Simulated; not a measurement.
# I5TeCs2Sn, r2SCAN with spin-orbit coupling: a self-consistent calculation at fixed positions

Program: an electronic-structure code (development build), plane waves with its own PAW datasets. The cell is a crystal's, with a point defect. It was generated, and needn't be a real material.

## Input

Lengths are in Å, energies in eV and positions fractional. Keys for the starting density, mixing and convergence are left out.

```yaml
crystal:
  lattice:
    - [-0.103472, 5.877997, 5.712229]
    - [5.48694, -0.107496, 5.716253]
    - [5.304299, 5.69938, 0.075145]
  atoms:
    - { symbol: I, position: [0.735698, 0.220576, 0.27003] }
    - { symbol: Te, position: [0.253989, 0.751425, 0.226352] }
    - { symbol: I, position: [0.268189, 0.753667, 0.715796] }
    - { symbol: I, position: [0.7807, 0.237033, 0.773876] }
    - { symbol: I, position: [0.262264, 0.219594, 0.760869] }
    - { symbol: I, position: [0.709575, 0.773618, 0.229495] }
    - { symbol: Cs, position: [0.26554, 0.255782, 0.216032] }
    - { symbol: Cs, position: [0.769629, 0.688528, 0.786043] }
    - { symbol: Sn, position: [0.004466, 0.999586, 0.016581] }
kpoints:
  mp_grid: { grid: [3, 3, 3], shift: [0.5, 0.0, 0.5] }
magnetization:
  noncollinear: true
  spin_orbit: true
scf:
  occupations: { method: fermi_dirac }
hamiltonian:
  pseudopotentials: { kind: paw_fr }
  xc: r2scan
basis:
  ecutwfc: 500
```

## Result

- Free energy: -61945.1076 eV per cell, -6882.7897 eV per atom (its zero depends on the PAW datasets)
- Energy extrapolated to zero smearing: -61945.0317 eV per cell
- Valence electrons: 133
- k-points at the start of the run: 14
- Spin: spinor wavefunctions, with every site's spin moment under 0.01 μB

Electrons near each atom are the smooth valence density's integral over a sphere (radii in Å: I 1.40, Te 1.40, Cs 1.40, Sn 1.40). The spheres may overlap, only waves up to 11 Å⁻¹ are summed, and the values aren't ionic charges.

| Atom | Electrons |
|---|---|
| I 1 | 15.19 |
| Te 2 | 14.08 |
| I 3 | 15.08 |
| I 4 | 15.17 |
| I 5 | 15.16 |
| I 6 | 15.12 |
| Cs 7 | 6.69 |
| Cs 8 | 6.69 |
| Sn 9 | 12.31 |

Long-wave Fourier components of the smooth valence density, as its integral over the cell times exp(-iG·r), in electrons:

| h k l | d, Å | Re | Im |
|---|---|---|---|
| 0 1 0 | 6.638 | 18.8 | -0.95 |
| 1 0 0 | 6.625 | 6.81 | -0.06 |
| 1 1 1 | 6.467 | 15.4 | -1.25 |
| 0 0 1 | 6.353 | 17.1 | -0.47 |
| 1 0 1 | 5.836 | 28.9 | 7.42 |
| 1 1 0 | 5.676 | 26.5 | -4.40 |
| 0 1 1 | 5.442 | 26.8 | -4.44 |
| 2 1 1 | 4.096 | -2.65 | -0.67 |
| 1 -1 0 | 4.085 | -6.36 | 4.60 |
| 0 1 -1 | 4.043 | -5.54 | 2.69 |
| 1 2 1 | 3.957 | -6.34 | -8.85 |
| 1 0 -1 | 3.900 | -6.22 | -2.76 |
| 1 1 2 | 3.883 | -4.44 | 0.33 |
| 2 0 1 | 3.546 | -9.97 | -2.25 |

This state isn't known to be the ground state.
